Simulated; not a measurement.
# O6PtNa2H6, r2SCAN: a self-consistent calculation at fixed positions

Program: an electronic-structure code (development build), plane waves with its own PAW datasets. The cell is disordered. It was generated, and needn't be a real material.

## Input

Lengths are in Å, energies in eV and positions fractional. Keys for the starting density, mixing and convergence are left out.

```yaml
crystal:
  lattice:
    - [4.534405, -1.142132, -0.212784]
    - [0.261454, 5.490509, -0.174171]
    - [0.299845, 0.139872, 6.311646]
  atoms:
    - { symbol: O, position: [0.353864, 0.837376, 0.496229] }
    - { symbol: O, position: [0.276757, 0.739264, 0.205542] }
    - { symbol: O, position: [0.285827, 0.16972, 0.547303] }
    - { symbol: O, position: [0.270801, 0.607371, 0.727319] }
    - { symbol: O, position: [0.566092, 0.040799, 0.716655] }
    - { symbol: O, position: [0.299899, 0.912062, 0.941391] }
    - { symbol: Pt, position: [0.491486, 0.355071, 0.974791] }
    - { symbol: Na, position: [0.743501, 0.525933, 0.521876] }
    - { symbol: Na, position: [0.932223, 0.074866, 0.212846] }
    - { symbol: H, position: [0.033478, 0.79057, 0.77816] }
    - { symbol: H, position: [0.034961, 0.924289, 0.555904] }
    - { symbol: H, position: [0.974249, 0.522794, 0.184762] }
    - { symbol: H, position: [0.775551, 0.70507, 0.889825] }
    - { symbol: H, position: [0.595961, 0.738678, 0.065107] }
    - { symbol: H, position: [0.030673, 0.536616, 0.967919] }
kpoints:
  mp_grid: { grid: [4, 4, 3], shift: [0.0, 0.5, 0.5] }
magnetization:
  spin_polarized: false
scf:
  occupations: { method: cold, width: 0.0778 }
  lower_state_search: "off"
hamiltonian:
  pseudopotentials: { kind: paw }
  xc: r2scan
basis:
  ecutwfc: 500
```

## Result

- Free energy: -18991.6191 eV per cell, -1266.1079 eV per atom (its zero depends on the PAW datasets)
- Energy extrapolated to zero smearing: -18991.6208 eV per cell
- Valence electrons: 78
- k-points at the start of the run: 24
- Spin: not polarised

Electrons near each atom are the smooth valence density's integral over a sphere (radii in Å: O 0.95, Pt 1.40, Na 1.40, H 0.66). The spheres may overlap, only waves up to 11 Å⁻¹ are summed, and the values aren't ionic charges.

| Atom | Electrons |
|---|---|
| O 1 | 5.28 |
| O 2 | 5.33 |
| O 3 | 5.31 |
| O 4 | 5.35 |
| O 5 | 5.27 |
| O 6 | 5.32 |
| Pt 7 | 16.56 |
| Na 8 | 8.20 |
| Na 9 | 8.19 |
| H 10 | 0.48 |
| H 11 | 0.45 |
| H 12 | 0.49 |
| H 13 | 0.53 |
| H 14 | 0.48 |
| H 15 | 0.43 |

Long-wave Fourier components of the smooth valence density, as its integral over the cell times exp(-iG·r), in electrons:

| h k l | d, Å | Re | Im |
|---|---|---|---|
| 0 0 1 | 6.320 | 5.39 | 5.70 |
| 0 1 0 | 5.393 | -0.41 | -1.10 |
| 1 0 0 | 4.590 | -17.5 | -11.7 |
| 0 1 -1 | 4.119 | -3.47 | -3.07 |
| 0 1 1 | 4.085 | -1.90 | -12.1 |
| 1 -1 0 | 3.892 | -2.23 | -12.2 |
| 1 0 -1 | 3.725 | -10.5 | 9.56 |
| 1 0 1 | 3.703 | -4.28 | -15.5 |
| 1 -1 1 | 3.315 | 11.4 | -5.80 |
| 1 -1 -1 | 3.313 | -1.92 | 3.21 |
| 1 1 0 | 3.199 | 13.9 | -1.69 |
| 0 0 2 | 3.160 | 11.0 | -6.47 |
| 1 1 -1 | 2.865 | 16.6 | 24.4 |
| 1 1 1 | 2.844 | 5.47 | 4.34 |

This state isn't known to be the ground state.
